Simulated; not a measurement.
# Be2, r2SCAN: a self-consistent calculation at fixed positions

Program: an electronic-structure code (development build), plane waves with its own PAW datasets. The cell matches entry 9008488 of the Crystallography Open Database, at 0.991 times its volume per atom.

## Input

Lengths are in Å, energies in eV and positions fractional. Keys for the starting density, mixing and convergence are left out.

```yaml
crystal:
  lattice:
    - [1.139823, 1.974227, 0.0]
    - [-1.139823, 1.974227, 0.0]
    - [0.0, 0.0, 3.572402]
  atoms:
    - { symbol: Be, position: [0.33333, 0.33334, 0.25] }
    - { symbol: Be, position: [0.66666, 0.66667, 0.75] }
kpoints:
  mp_grid: { grid: [9, 9, 5], shift: [0.0, 0.0, 0.0] }
magnetization:
  spin_polarized: false
scf:
  occupations: { method: fermi_dirac }
  lower_state_search: "off"
hamiltonian:
  pseudopotentials: { kind: paw }
  xc: r2scan
basis:
  ecutwfc: 500
```

## Result

- Free energy: -186.6863 eV per cell, -93.3432 eV per atom (its zero depends on the PAW datasets)
- Energy extrapolated to zero smearing: -186.6843 eV per cell
- Valence electrons: 4
- k-points at the start of the run: 36
- Spin: not polarised

Electrons near each atom are the smooth valence density's integral over a sphere (radii in Å: Be 1.31). The spheres may overlap, only waves up to 11 Å⁻¹ are summed, and the values aren't ionic charges.

| Atom | Electrons |
|---|---|
| Be 1 | 2.36 |
| Be 2 | 2.36 |

Long-wave Fourier components of the smooth valence density, as its integral over the cell times exp(-iG·r), in electrons:

| h k l | d, Å | Re | Im |
|---|---|---|---|
| 0 1 0 | 1.974 | -0.07 | 0.00 |
| 1 0 0 | 1.974 | -0.07 | 0.00 |
| 1 1 0 | 1.974 | -0.07 | 0.00 |
| 0 0 2 | 1.786 | 0.09 | 0.00 |
| 0 1 1 | 1.728 | 0.10 | 0.00 |
| 0 1 -1 | 1.728 | -0.10 | 0.00 |
| 1 0 1 | 1.728 | 0.10 | 0.00 |
| 1 0 -1 | 1.728 | -0.10 | 0.00 |
| 1 1 1 | 1.728 | -0.10 | 0.00 |
| 1 1 -1 | 1.728 | 0.10 | 0.00 |
| 0 1 2 | 1.325 | -0.04 | 0.00 |
| 0 1 -2 | 1.325 | -0.04 | 0.00 |
| 1 0 2 | 1.325 | -0.04 | 0.00 |
| 1 0 -2 | 1.325 | -0.04 | 0.00 |

This state isn't known to be the ground state.
